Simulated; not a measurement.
# CsHgN3O6, a composed functional: a self-consistent calculation at fixed positions

Program: an electronic-structure code (development build), plane waves with its own PAW datasets. The cell is strained, with displaced atoms. It was generated, and needn't be a real material.

## Input

Lengths are in Å, energies in eV and positions fractional. Keys for the starting density, mixing and convergence are left out.

```yaml
crystal:
  lattice:
    - [5.495247, 0.037508, 0.022556]
    - [0.037508, 5.548236, -0.088653]
    - [0.022556, -0.088653, 5.390867]
  atoms:
    - { symbol: Cs, position: [0.989599, 0.006955, 0.014996] }
    - { symbol: Hg, position: [0.50572, 0.495359, 0.49865] }
    - { symbol: "N", position: [0.990818, 0.484726, 0.492715] }
    - { symbol: "N", position: [0.500814, 0.003202, 0.487691] }
    - { symbol: "N", position: [0.499136, 0.503764, 0.000987] }
    - { symbol: O, position: [0.00436, 0.240667, 0.495815] }
    - { symbol: O, position: [0.019477, 0.77221, 0.50018] }
    - { symbol: O, position: [0.499012, 0.99691, 0.233372] }
    - { symbol: O, position: [0.518501, 0.005188, 0.764666] }
    - { symbol: O, position: [0.234081, 0.4872, 0.010677] }
    - { symbol: O, position: [0.754468, 0.49797, 0.988917] }
kpoints:
  mp_grid: { grid: [4, 3, 4], shift: [0.0, 0.0, 0.0] }
magnetization:
  spin_polarized: false
scf:
  occupations: { method: tetrahedron }
  lower_state_search: "off"
hamiltonian:
  pseudopotentials: { kind: paw }
  xc: { exchange: { b88: 0.49, rpbe: 0.51 }, correlation: pbe }
basis:
  ecutwfc: 420
```

## Result

- Free energy: -24073.6378 eV per cell, -2188.5125 eV per atom (its zero depends on the PAW datasets)
- Valence electrons: 80
- k-points at the start of the run: 26
- Spin: not polarised

Electrons near each atom are the smooth valence density's integral over a sphere (radii in Å: Cs 1.40, Hg 1.40, N 1.02, O 0.95). The spheres may overlap, only waves up to 11 Å⁻¹ are summed, and the values aren't ionic charges.

| Atom | Electrons |
|---|---|
| Cs 1 | 6.74 |
| Hg 2 | 18.46 |
| N 3 | 4.88 |
| N 4 | 4.95 |
| N 5 | 4.94 |
| O 6 | 5.64 |
| O 7 | 5.37 |
| O 8 | 5.60 |
| O 9 | 5.44 |
| O 10 | 5.48 |
| O 11 | 5.55 |

Long-wave Fourier components of the smooth valence density, as its integral over the cell times exp(-iG·r), in electrons:

| h k l | d, Å | Re | Im |
|---|---|---|---|
| 0 1 0 | 5.546 | -14.0 | -1.68 |
| 1 0 0 | 5.495 | -14.4 | 1.06 |
| 0 0 1 | 5.389 | -14.1 | -1.35 |
| 1 1 0 | 3.930 | 6.59 | -0.20 |
| 0 1 -1 | 3.929 | 5.94 | 0.63 |
| 1 -1 0 | 3.877 | 6.07 | 0.06 |
| 1 0 1 | 3.864 | 4.26 | -0.03 |
| 1 0 -1 | 3.831 | 6.66 | 0.61 |
| 0 1 1 | 3.803 | 5.82 | -0.04 |
| 1 1 -1 | 3.201 | -2.86 | 0.61 |
| 1 -1 1 | 3.191 | -1.24 | 1.47 |
| 1 1 1 | 3.150 | -3.51 | 0.65 |
| 1 -1 -1 | 3.105 | -2.20 | 1.56 |
| 0 2 0 | 2.773 | 30.8 | 1.95 |

This state isn't known to be the ground state.
